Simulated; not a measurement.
# LuRh3B2, r2SCAN: a self-consistent calculation at fixed positions

Program: an electronic-structure code (development build), plane waves with its own PAW datasets. The cell is disordered. It was generated, and needn't be a real material.

## Input

Lengths are in Å, energies in eV and positions fractional. Keys for the starting density, mixing and convergence are left out.

```yaml
crystal:
  lattice:
    - [4.253299, -0.3689, -0.14971]
    - [0.510308, 3.929002, 0.820568]
    - [-0.585894, -0.497288, 4.576788]
  atoms:
    - { symbol: Lu, position: [0.381803, 0.540052, 0.823363] }
    - { symbol: Rh, position: [0.665088, 0.381259, 0.377888] }
    - { symbol: Rh, position: [0.809697, 0.008422, 0.860937] }
    - { symbol: Rh, position: [0.114495, 0.692055, 0.28353] }
    - { symbol: B, position: [0.899252, 0.49329, 0.911121] }
    - { symbol: B, position: [0.486279, 0.972097, 0.172848] }
kpoints:
  mp_grid: { grid: [4, 5, 4], shift: [0.0, 0.5, 0.0] }
magnetization:
  spin_polarized: false
scf:
  occupations: { method: fermi_dirac }
  lower_state_search: "off"
hamiltonian:
  pseudopotentials: { kind: paw }
  xc: r2scan
basis:
  ecutwfc: 500
```

## Result

- Free energy: -34300.9033 eV per cell, -5716.8172 eV per atom (its zero depends on the PAW datasets)
- Energy extrapolated to zero smearing: -34300.8520 eV per cell
- Valence electrons: 82
- k-points at the start of the run: 42
- Spin: not polarised

Electrons near each atom are the smooth valence density's integral over a sphere (radii in Å: Lu 1.40, Rh 1.40, B 1.15). The spheres may overlap, only waves up to 11 Å⁻¹ are summed, and the values aren't ionic charges.

| Atom | Electrons |
|---|---|
| Lu 1 | 23.61 |
| Rh 2 | 16.64 |
| Rh 3 | 16.87 |
| Rh 4 | 16.86 |
| B 5 | 3.34 |
| B 6 | 2.91 |

Long-wave Fourier components of the smooth valence density, as its integral over the cell times exp(-iG·r), in electrons:

| h k l | d, Å | Re | Im |
|---|---|---|---|
| 0 0 1 | 4.571 | 8.17 | 5.39 |
| 1 0 0 | 4.218 | -7.25 | 2.39 |
| 0 1 0 | 4.029 | -20.6 | 7.80 |
| 1 0 -1 | 3.370 | -1.83 | 7.81 |
| 0 1 1 | 3.160 | 7.25 | 5.62 |
| 1 1 0 | 2.985 | 31.2 | 23.6 |
| 0 1 -1 | 2.901 | 3.66 | 4.32 |
| 1 0 1 | 2.886 | 1.09 | -13.8 |
| 1 -1 0 | 2.847 | -1.19 | 8.38 |
| 1 -1 -1 | 2.618 | 36.6 | -1.19 |
| 1 1 -1 | 2.553 | 6.70 | 1.82 |
| 1 1 1 | 2.449 | -5.46 | 13.9 |
| 0 0 2 | 2.285 | -17.1 | 30.6 |
| 1 -1 1 | 2.255 | -18.3 | 33.2 |

This state isn't known to be the ground state.
